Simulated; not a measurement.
# Si2Zr2V2, a composed functional: a self-consistent calculation at fixed positions

Program: an electronic-structure code (development build), plane waves with its own PAW datasets. The cell is a known structure type with other elements put in, at an estimated volume. It was generated, and needn't be a real material.

## Input

Lengths are in Å, energies in eV and positions fractional. Keys for the starting density, mixing and convergence are left out.

```yaml
crystal:
  lattice:
    - [3.308285, 0.0, 0.0]
    - [0.0, 3.308285, 0.0]
    - [0.0, 0.0, 8.511756]
  atoms:
    - { symbol: Si, position: [0.0, 0.0, 0.0] }
    - { symbol: Si, position: [0.5, 0.5, 0.0] }
    - { symbol: Zr, position: [0.0, 0.5, 0.225] }
    - { symbol: Zr, position: [0.5, 0.0, 0.775] }
    - { symbol: V, position: [0.0, 0.5, 0.636] }
    - { symbol: V, position: [0.5, 0.0, 0.364] }
kpoints:
  mp_grid: { grid: [4, 4, 1], shift: [0, 0, 0] }
magnetization:
  spin_polarized: false
scf:
  occupations: { method: fermi_dirac, width: 0.0614 }
hamiltonian:
  pseudopotentials: { kind: paw }
  xc: { preset: r2scan0, exx: 0.124 }
basis:
  ecutwfc: 500
```

## Result

The hybrid ran on the mesh above. Its free energy and density were then corrected to a 5×5×2 mesh, by adding the change that an r2SCAN run showed between the two meshes.

- Free energy: -15493.4727 eV per cell, -2582.2454 eV per atom (its zero depends on the PAW datasets)
- Valence electrons: 58
- k-points at the start of the run: 6
- Spin: not polarised

Electrons near each atom are the smooth valence density's integral over a sphere (radii in Å: Si 1.40, Zr 1.40, V 1.40). The spheres may overlap, only waves up to 11 Å⁻¹ are summed, and the values aren't ionic charges.

| Atom | Electrons |
|---|---|
| Si 1 | 4.30 |
| Si 2 | 4.30 |
| Zr 3 | 10.75 |
| Zr 4 | 10.75 |
| V 5 | 12.10 |
| V 6 | 12.10 |

Long-wave Fourier components of the smooth valence density, as its integral over the cell times exp(-iG·r), in electrons:

| h k l | d, Å | Re | Im |
|---|---|---|---|
| 0 0 1 | 8.512 | -5.69 | 0.00 |
| 0 0 2 | 4.256 | -14.3 | 0.00 |
| 0 1 1 | 3.084 | 0.00 | -0.50 |
| 0 1 -1 | 3.084 | 0.00 | 0.50 |
| 1 0 1 | 3.084 | 0.00 | 0.50 |
| 1 0 -1 | 3.084 | 0.00 | -0.50 |
| 0 0 3 | 2.837 | 9.96 | 0.00 |
| 0 1 2 | 2.612 | 0.00 | 17.8 |
| 0 1 -2 | 2.612 | 0.00 | -17.8 |
| 1 0 2 | 2.612 | 0.00 | -17.8 |
| 1 0 -2 | 2.612 | 0.00 | 17.8 |
| 1 1 0 | 2.339 | -20.9 | 0.00 |
| 1 -1 0 | 2.339 | -20.9 | 0.00 |
| 1 1 1 | 2.256 | 7.69 | 0.00 |

This state isn't known to be the ground state.
